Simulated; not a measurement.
# S8Lu4Cd2, r2SCAN: a self-consistent calculation at fixed positions

Program: an electronic-structure code (development build), plane waves with its own PAW datasets. The cell is a slab in vacuum. It was generated, and needn't be a real material.

## Input

Lengths are in Å, energies in eV and positions fractional. Keys for the starting density, mixing and convergence are left out.

```yaml
crystal:
  lattice:
    - [7.813692, 0.0, 0.0]
    - [-0.024625, 11.33705, 0.0]
    - [0.0, 0.0, 19.14846617]
  atoms:
    - { symbol: S, position: [0.885935, 0.503441, 0.4542815] }
    - { symbol: S, position: [0.622182, 0.7561, 0.54762784] }
    - { symbol: S, position: [0.373769, 0.490287, 0.44389978] }
    - { symbol: S, position: [0.125286, 0.257006, 0.55001212] }
    - { symbol: S, position: [0.611759, 0.246875, 0.55317251] }
    - { symbol: S, position: [0.868296, 0.997176, 0.44648362] }
    - { symbol: S, position: [0.136811, 0.748048, 0.55023524] }
    - { symbol: S, position: [0.361954, 0.996414, 0.45339421] }
    - { symbol: Lu, position: [0.364448, 0.752756, 0.44720892] }
    - { symbol: Lu, position: [0.120249, 0.498608, 0.54955633] }
    - { symbol: Lu, position: [0.873157, 0.744408, 0.45057106] }
    - { symbol: Lu, position: [0.61375, 0.996839, 0.55610022] }
    - { symbol: Cd, position: [0.133726, 0.127073, 0.44603666] }
    - { symbol: Cd, position: [0.611366, 0.369429, 0.44873167] }
kpoints:
  mp_grid: { grid: [3, 2, 1], shift: [0.0, 0.0, 0.0] }
magnetization:
  spin_polarized: false
scf:
  occupations: { method: fermi_dirac, width: 0.1362 }
  lower_state_search: "off"
hamiltonian:
  pseudopotentials: { kind: paw }
  xc: r2scan
efield:
  axis: 3
  dipole_correction: true
  amplitude: 0.133
basis:
  ecutwfc: 500
```

## Result

- Free energy: -82769.3412 eV per cell, -5912.0958 eV per atom (its zero depends on the PAW datasets)
- Energy extrapolated to zero smearing: -82769.2287 eV per cell
- Valence electrons: 188
- k-points at the start of the run: 4
- Spin: not polarised

Electrons near each atom are the smooth valence density's integral over a sphere (radii in Å: S 1.32, Lu 1.40, Cd 1.40). The spheres may overlap, only waves up to 11 Å⁻¹ are summed, and the values aren't ionic charges.

| Atom | Electrons |
|---|---|
| S 1 | 5.33 |
| S 2 | 5.30 |
| S 3 | 5.33 |
| S 4 | 5.20 |
| S 5 | 5.18 |
| S 6 | 5.24 |
| S 7 | 5.28 |
| S 8 | 5.38 |
| Lu 9 | 22.66 |
| Lu 10 | 22.67 |
| Lu 11 | 22.66 |
| Lu 12 | 22.58 |
| Cd 13 | 18.75 |
| Cd 14 | 18.75 |

Long-wave Fourier components of the smooth valence density, as its integral over the cell times exp(-iG·r), in electrons:

| h k l | d, Å | Re | Im |
|---|---|---|---|
| 0 0 1 | 19.148 | -176 | -12.4 |
| 0 1 0 | 11.337 | -0.13 | 20.0 |
| 0 1 1 | 9.755 | 6.56 | -18.2 |
| 0 1 -1 | 9.755 | -5.59 | -19.7 |
| 0 0 2 | 9.574 | 142 | 22.7 |
| 1 0 0 | 7.814 | -1.67 | -4.58 |
| 0 1 2 | 7.315 | -12.6 | 14.8 |
| 0 1 -2 | 7.315 | 9.74 | 17.2 |
| 1 0 1 | 7.234 | -0.49 | 3.55 |
| 1 0 -1 | 7.234 | 3.05 | 5.01 |
| 1 -1 0 | 6.440 | -15.5 | 10.2 |
| 1 1 0 | 6.427 | -17.5 | 14.5 |
| 0 0 3 | 6.383 | -94.1 | -29.3 |
| 1 -1 1 | 6.104 | -0.62 | -25.6 |

This state isn't known to be the ground state.
